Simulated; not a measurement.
# Mn4Ge4Ho4, r2SCAN: a self-consistent calculation at fixed positions

Program: an electronic-structure code (development build), plane waves with its own PAW datasets. The cell is strained, with displaced atoms. It was generated, and needn't be a real material.

## Input

Lengths are in Å, energies in eV and positions fractional. Keys for the starting density, mixing and convergence are left out.

```yaml
crystal:
  lattice:
    - [7.143794, 0.063381, -0.01663]
    - [0.03701, 4.245273, 0.087191]
    - [-0.019236, 0.172719, 7.848048]
  atoms:
    - { symbol: Mn, position: [0.133391, 0.24103, 0.071057] }
    - { symbol: Mn, position: [0.373775, 0.787546, 0.571792] }
    - { symbol: Mn, position: [0.636937, 0.226638, 0.459191] }
    - { symbol: Mn, position: [0.868656, 0.687814, 0.930737] }
    - { symbol: Ge, position: [0.215228, 0.202646, 0.406848] }
    - { symbol: Ge, position: [0.25367, 0.769815, 0.884324] }
    - { symbol: Ge, position: [0.782369, 0.21638, 0.091926] }
    - { symbol: Ge, position: [0.723998, 0.776307, 0.608063] }
    - { symbol: Ho, position: [0.053471, 0.362988, 0.662289] }
    - { symbol: Ho, position: [0.450603, 0.725458, 0.196352] }
    - { symbol: Ho, position: [0.554515, 0.242048, 0.775475] }
    - { symbol: Ho, position: [0.970474, 0.724679, 0.284726] }
kpoints:
  mp_grid: { grid: [3, 4, 3], shift: [0.5, 0.0, 0.0] }
magnetization:
  spin_polarized: false
scf:
  occupations: { method: fermi_dirac, width: 0.0108 }
  lower_state_search: standard
hamiltonian:
  pseudopotentials: { kind: paw }
  xc: r2scan
basis:
  ecutwfc: 500
```

## Result

- Free energy: -78135.9421 eV per cell, -6511.3285 eV per atom (its zero depends on the PAW datasets)
- Energy extrapolated to zero smearing: -78135.9227 eV per cell
- Valence electrons: 200
- k-points at the start of the run: 19
- Spin: not polarised

Electrons near each atom are the smooth valence density's integral over a sphere (radii in Å: Mn 1.40, Ge 1.40, Ho 1.40). The spheres may overlap, only waves up to 11 Å⁻¹ are summed, and the values aren't ionic charges.

| Atom | Electrons |
|---|---|
| Mn 1 | 14.35 |
| Mn 2 | 14.54 |
| Mn 3 | 14.47 |
| Mn 4 | 14.38 |
| Ge 5 | 13.26 |
| Ge 6 | 13.05 |
| Ge 7 | 13.14 |
| Ge 8 | 13.34 |
| Ho 9 | 19.05 |
| Ho 10 | 18.86 |
| Ho 11 | 19.08 |
| Ho 12 | 18.99 |

Long-wave Fourier components of the smooth valence density, as the integral over the cell of the density times exp(-iG·r), in electrons:

| h k l | d, Å | Re | Im |
|---|---|---|---|
| 0 0 1 | 7.843 | -6.04 | 3.46 |
| 1 0 0 | 7.143 | 3.59 | -1.82 |
| 1 0 -1 | 5.295 | 17.2 | 11.3 |
| 1 0 1 | 5.267 | 9.06 | -7.83 |
| 0 1 0 | 4.242 | -5.20 | 2.90 |
| 0 0 2 | 3.921 | -3.21 | -15.9 |
| 0 1 1 | 3.799 | 7.90 | -0.42 |
| 1 1 0 | 3.676 | -11.2 | -4.41 |
| 0 1 -1 | 3.666 | -14.9 | 10.7 |
| 1 -1 0 | 3.619 | -18.9 | 2.33 |
| 2 0 0 | 3.571 | 5.50 | -7.79 |
| 1 0 -2 | 3.445 | -1.66 | -0.07 |
| 1 0 2 | 3.430 | 10.4 | 4.50 |
| 1 1 1 | 3.373 | 6.42 | -9.94 |

This state isn't known to be the ground state. Spin polarisation was switched off, and a magnetic state may lie much lower.
